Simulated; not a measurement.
# NaBr, a composed functional: a self-consistent calculation at fixed positions

Program: an electronic-structure code (development build), plane waves with its own PAW datasets. The cell is a known structure type with other elements put in, then strained and with its atoms displaced. It was generated, and needn't be a real material.

## Input

Lengths are in Å, energies in eV and positions fractional. Keys for the starting density, mixing and convergence are left out.

```yaml
crystal:
  lattice:
    - [-0.012735, 2.884979, 2.962022]
    - [2.957808, -0.0208, 2.970088]
    - [2.918989, 2.854226, 0.018018]
  atoms:
    - { symbol: Na, position: [0.973443, 0.995844, 0.035588] }
    - { symbol: Br, position: [0.575211, 0.557514, 0.454567] }
kpoints:
  mp_grid: { grid: [5, 5, 5], shift: [0.5, 0.5, 0.0] }
magnetization:
  spin_polarized: false
scf:
  occupations: { method: fermi_dirac }
  lower_state_search: "off"
hamiltonian:
  pseudopotentials: { kind: paw }
  xc: { exchange: r2scan, correlation: pbe }
basis:
  ecutwfc: 500
```

## Result

- Free energy: -4284.5380 eV per cell, -2142.2690 eV per atom (its zero depends on the PAW datasets)
- Energy extrapolated to zero smearing: -4284.5380 eV per cell
- Valence electrons: 16
- k-points at the start of the run: 63
- Spin: not polarised

Electrons near each atom are the smooth valence density's integral over a sphere (radii in Å: Na 1.40, Br 1.40). The spheres may overlap, only waves up to 11 Å⁻¹ are summed, and the values aren't ionic charges.

| Atom | Electrons |
|---|---|
| Na 1 | 8.33 |
| Br 2 | 6.21 |

Long-wave Fourier components of the smooth valence density, as the integral over the cell of the density times exp(-iG·r), in electrons:

| h k l | d, Å | Re | Im |
|---|---|---|---|
| 0 1 0 | 3.405 | 3.59 | 1.48 |
| 1 0 0 | 3.393 | 3.67 | 2.82 |
| 1 1 1 | 3.373 | 3.91 | 1.67 |
| 0 0 1 | 3.346 | 3.39 | -2.55 |
| 1 1 0 | 2.957 | 8.38 | -0.83 |
| 0 1 1 | 2.944 | 9.29 | -1.51 |
| 1 0 1 | 2.880 | 9.17 | -0.87 |
| 1 2 1 | 2.096 | 6.10 | -0.77 |
| 1 -1 0 | 2.077 | 6.34 | 0.67 |
| 1 0 -1 | 2.077 | 5.73 | 1.47 |
| 2 1 1 | 2.067 | 5.88 | 0.00 |
| 0 1 -1 | 2.059 | 5.97 | 0.83 |
| 1 1 2 | 2.041 | 6.05 | -1.58 |
| 0 2 1 | 1.785 | 4.55 | -0.70 |

This state isn't known to be the ground state.
